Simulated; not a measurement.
# Te6Ga6, PBEsol: a self-consistent calculation at fixed positions

Program: an electronic-structure code (development build), plane waves with its own PAW datasets. The cell is strained, with displaced atoms. It was generated, and needn't be a real material.

## Input

Lengths are in Å, energies in eV and positions fractional. Keys for the starting density, mixing and convergence are left out.

```yaml
crystal:
  lattice:
    - [-0.007511, 4.108222, 0.010412]
    - [8.725852, -2.070143, -0.020537]
    - [-2.596131, -0.021058, -10.167691]
  atoms:
    - { symbol: Te, position: [0.50397, 0.94211, 0.183133] }
    - { symbol: Te, position: [0.541177, 0.080756, 0.840464] }
    - { symbol: Te, position: [0.103358, 0.289497, 0.552664] }
    - { symbol: Te, position: [0.835115, 0.666672, 0.44193] }
    - { symbol: Ga, position: [0.72545, 0.508188, 0.208769] }
    - { symbol: Ga, position: [0.235494, 0.480531, 0.804151] }
    - { symbol: Ga, position: [0.421382, 0.869297, 0.420672] }
    - { symbol: Ga, position: [0.605335, 0.131383, 0.576946] }
    - { symbol: Te, position: [0.202549, 0.333155, 0.179577] }
    - { symbol: Te, position: [0.911519, 0.694902, 0.812394] }
    - { symbol: Ga, position: [0.826918, 0.705618, 0.082163] }
    - { symbol: Ga, position: [0.133196, 0.276955, 0.911196] }
kpoints:
  mp_grid: { grid: [5, 2, 2], shift: [0.0, 0.0, 0.0] }
magnetization:
  spin_polarized: true
scf:
  occupations: { method: fermi_dirac }
hamiltonian:
  pseudopotentials: { kind: paw }
  xc: pbesol
basis:
  ecutwfc: 420
```

## Result

- Free energy: -63869.8351 eV per cell, -5322.4863 eV per atom (its zero depends on the PAW datasets)
- Energy extrapolated to zero smearing: -63869.8318 eV per cell
- Valence electrons: 174
- k-points at the start of the run: 12
- Spin: collinear, with every site's spin moment under 0.01 μB

Electrons near each atom are the smooth valence density's integral over a sphere (radii in Å: Te 1.40, Ga 1.40). The spheres may overlap, only waves up to 11 Å⁻¹ are summed, and the values aren't ionic charges.

| Atom | Electrons |
|---|---|
| Te 1 | 14.05 |
| Te 2 | 14.12 |
| Te 3 | 14.27 |
| Te 4 | 14.16 |
| Ga 5 | 12.37 |
| Ga 6 | 12.03 |
| Ga 7 | 11.94 |
| Ga 8 | 12.23 |
| Te 9 | 14.24 |
| Te 10 | 14.09 |
| Ga 11 | 11.85 |
| Ga 12 | 12.09 |

Long-wave Fourier components of the smooth valence density, as the integral over the cell of the density times exp(-iG·r), in electrons:

| h k l | d, Å | Re | Im |
|---|---|---|---|
| 0 0 1 | 10.172 | 4.93 | -1.29 |
| 0 1 0 | 8.455 | -9.79 | -3.51 |
| 0 1 -1 | 7.466 | -26.8 | -3.01 |
| 0 1 1 | 5.835 | 8.83 | 1.82 |
| 0 0 2 | 5.086 | -6.98 | 3.98 |
| 0 1 -2 | 4.926 | 27.7 | -2.86 |
| 0 2 -1 | 4.296 | -20.8 | 11.0 |
| 0 2 0 | 4.227 | -16.0 | -4.74 |
| 1 -1 0 | 3.996 | -5.13 | 2.10 |
| 1 0 0 | 3.988 | -0.59 | 4.06 |
| 0 1 2 | 3.950 | -3.53 | -1.82 |
| 1 0 -1 | 3.795 | -5.19 | -15.9 |
| 1 -1 1 | 3.789 | 6.85 | -8.05 |
| 0 2 -2 | 3.733 | -45.5 | -7.12 |

This state isn't known to be the ground state.
